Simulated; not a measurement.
# As2Cd2, r2SCAN: a self-consistent calculation at fixed positions

Program: an electronic-structure code (development build), plane waves with its own PAW datasets. The cell is a crystal's, with a point defect. It was generated, and needn't be a real material.

## Input

Lengths are in Å, energies in eV and positions fractional. Keys for the starting density, mixing and convergence are left out.

```yaml
crystal:
  lattice:
    - [4.404127, -0.026788, -0.033528]
    - [-2.225262, 3.875849, 0.013665]
    - [-0.054854, -0.005854, 7.373953]
  atoms:
    - { symbol: As, position: [0.33176, 0.649788, 0.22106] }
    - { symbol: As, position: [0.636757, 0.325814, 0.760075] }
    - { symbol: Cd, position: [0.375249, 0.663847, 0.620706] }
    - { symbol: Cd, position: [0.637056, 0.370026, 0.340362] }
kpoints:
  mp_grid: { grid: [5, 5, 3], shift: [0.5, 0.5, 0.5] }
magnetization:
  spin_polarized: false
scf:
  occupations: { method: methfessel_paxton, width: 0.0416 }
  lower_state_search: "off"
hamiltonian:
  pseudopotentials: { kind: paw }
  xc: r2scan
basis:
  ecutwfc: 500
```

## Result

- Free energy: -26263.8304 eV per cell, -6565.9576 eV per atom (its zero depends on the PAW datasets)
- Energy extrapolated to zero smearing: -26263.8304 eV per cell
- Valence electrons: 70
- k-points at the start of the run: 38
- Spin: not polarised

Electrons near each atom are the smooth valence density's integral over a sphere (radii in Å: As 1.40, Cd 1.40). The spheres may overlap, only waves up to 11 Å⁻¹ are summed, and the values aren't ionic charges.

| Atom | Electrons |
|---|---|
| As 1 | 13.90 |
| As 2 | 13.81 |
| Cd 3 | 18.72 |
| Cd 4 | 18.76 |

Long-wave Fourier components of the smooth valence density, as its integral over the cell times exp(-iG·r), in electrons:

| h k l | d, Å | Re | Im |
|---|---|---|---|
| 0 0 1 | 7.373 | -19.9 | -2.67 |
| 0 1 0 | 3.862 | -30.6 | 1.07 |
| 1 -1 0 | 3.846 | -14.4 | -0.54 |
| 1 0 0 | 3.806 | -34.0 | -0.51 |
| 0 0 2 | 3.687 | -27.3 | -3.98 |
| 1 -1 -1 | 3.427 | 4.45 | -0.61 |
| 0 1 -1 | 3.424 | 8.64 | -6.94 |
| 0 1 1 | 3.419 | 10.1 | 2.22 |
| 1 0 -1 | 3.401 | 12.3 | 1.26 |
| 1 -1 1 | 3.393 | 0.14 | -2.03 |
| 1 0 1 | 3.363 | 9.98 | -0.57 |
| 1 -1 -2 | 2.678 | -19.8 | 3.77 |
| 0 1 -2 | 2.669 | -9.84 | 5.44 |
| 1 0 -2 | 2.667 | 34.0 | -6.14 |

This state isn't known to be the ground state.
